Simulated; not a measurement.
# SrCuO3, PBE0: a self-consistent calculation at fixed positions

Program: an electronic-structure code (development build), plane waves with its own PAW datasets. The cell is a known structure type with other elements put in, at an estimated volume. It was generated, and needn't be a real material.

## Input

Lengths are in Å, energies in eV and positions fractional. Keys for the starting density, mixing and convergence are left out.

```yaml
crystal:
  lattice:
    - [3.803245, 0.0, 0.0]
    - [0.0, 3.803245, 0.0]
    - [0.0, 0.0, 3.803245]
  atoms:
    - { symbol: Sr, position: [0.0, 0.0, 0.0] }
    - { symbol: Cu, position: [0.5, 0.5, 0.5], spin: 1.0 }
    - { symbol: O, position: [0.5, 0.0, 0.5] }
    - { symbol: O, position: [0.0, 0.5, 0.5] }
    - { symbol: O, position: [0.5, 0.5, 0.0] }
kpoints:
  mp_grid: { grid: [5, 5, 5], shift: [0, 0, 0] }
magnetization:
  spin_polarized: true
scf:
  occupations: { method: gaussian, width: 0.0498 }
hamiltonian:
  pseudopotentials: { kind: paw }
  xc: pbe0
basis:
  ecutwfc: 420
```

## Result

- Free energy: -11870.7044 eV per cell, -2374.1409 eV per atom (its zero depends on the PAW datasets)
- Energy extrapolated to zero smearing: -11870.7042 eV per cell
- Valence electrons: 47
- k-points at the start of the run: 10
- Spin: collinear, with every site's spin moment under 0.01 μB

Electrons near each atom are the smooth valence density's integral over a sphere (radii in Å: Sr 1.40, Cu 1.40, O 0.95). The spheres may overlap, only waves up to 11 Å⁻¹ are summed, and the values aren't ionic charges.

| Atom | Electrons |
|---|---|
| Sr 1 | 8.10 |
| Cu 2 | 19.83 |
| O 3 | 5.64 |
| O 4 | 5.64 |
| O 5 | 5.64 |

Long-wave Fourier components of the smooth valence density, as its integral over the cell times exp(-iG·r), in electrons:

| h k l | d, Å | Re | Im |
|---|---|---|---|
| 0 0 1 | 3.803 | -14.7 | 0.00 |
| 0 1 0 | 3.803 | -14.7 | 0.00 |
| 1 0 0 | 3.803 | -14.7 | 0.00 |
| 0 1 1 | 2.689 | 13.4 | 0.00 |
| 0 1 -1 | 2.689 | 13.4 | 0.00 |
| 1 0 1 | 2.689 | 13.4 | 0.00 |
| 1 0 -1 | 2.689 | 13.4 | 0.00 |
| 1 1 0 | 2.689 | 13.4 | 0.00 |
| 1 -1 0 | 2.689 | 13.4 | 0.00 |
| 1 1 1 | 2.196 | 0.93 | 0.00 |
| 1 1 -1 | 2.196 | 0.93 | 0.00 |
| 1 -1 1 | 2.196 | 0.93 | 0.00 |
| 1 -1 -1 | 2.196 | 0.93 | 0.00 |
| 0 0 2 | 1.902 | 21.2 | 0.00 |

This state isn't known to be the ground state.
